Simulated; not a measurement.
# Nd2Ga2, a composed functional: a self-consistent calculation at fixed positions

Program: an electronic-structure code (development build), plane waves with its own PAW datasets. The cell matches entry 2300736 of the Crystallography Open Database, at 0.967 times its volume per atom.

## Input

Lengths are in Å, energies in eV and positions fractional. Keys for the starting density, mixing and convergence are left out.

```yaml
crystal:
  lattice:
    - [2.19191536, 5.56075709, 0.0]
    - [2.19191536, -5.56075709, 0.0]
    - [0.0, 0.0, -4.1273021]
  atoms:
    - { symbol: Nd, position: [0.35806, 0.64194, 0.75] }
    - { symbol: Nd, position: [0.64194, 0.35806, 0.25] }
    - { symbol: Ga, position: [0.07009, 0.92991, 0.75] }
    - { symbol: Ga, position: [0.92991, 0.07009, 0.25] }
kpoints:
  mp_grid: { grid: [5, 5, 4], shift: [0.0, 0.0, 0.0] }
magnetization:
  spin_polarized: false
scf:
  occupations: { method: fermi_dirac }
  lower_state_search: "off"
hamiltonian:
  pseudopotentials: { kind: paw }
  xc:
    exchange: { pbe: { weight: 1.0, kappa: 0.595, mu: 0.1849 } }
    correlation: lda
basis:
  ecutwfc: 420
```

## Result

- Free energy: -22310.5697 eV per cell, -5577.6424 eV per atom (its zero depends on the PAW datasets)
- Energy extrapolated to zero smearing: -22309.9915 eV per cell
- Valence electrons: 54
- k-points at the start of the run: 27
- Spin: not polarised

Electrons near each atom are the smooth valence density's integral over a sphere (radii in Å: Nd 1.40, Ga 1.40). The spheres may overlap, only waves up to 11 Å⁻¹ are summed, and the values aren't ionic charges.

| Atom | Electrons |
|---|---|
| Nd 1 | 11.58 |
| Nd 2 | 11.58 |
| Ga 3 | 12.23 |
| Ga 4 | 12.23 |

Long-wave Fourier components of the smooth valence density, as its integral over the cell times exp(-iG·r), in electrons:

| h k l | d, Å | Re | Im |
|---|---|---|---|
| 1 -1 0 | 5.561 | 10.2 | 0.00 |
| 0 1 0 | 4.078 | 7.81 | 0.00 |
| 1 0 0 | 4.078 | 7.81 | 0.00 |
| 1 -1 1 | 3.314 | 0.59 | 0.00 |
| 1 -1 -1 | 3.314 | -0.59 | 0.00 |
| 0 1 1 | 2.901 | -17.4 | 0.00 |
| 0 1 -1 | 2.901 | 17.4 | 0.00 |
| 1 0 1 | 2.901 | 17.4 | 0.00 |
| 1 0 -1 | 2.901 | -17.4 | 0.00 |
| 1 -2 0 | 2.831 | 15.2 | 0.00 |
| 2 -1 0 | 2.831 | 15.2 | 0.00 |
| 2 -2 0 | 2.780 | -14.3 | 0.00 |
| 1 -2 1 | 2.334 | 19.0 | 0.00 |
| 1 -2 -1 | 2.334 | -19.0 | 0.00 |

This state isn't known to be the ground state.
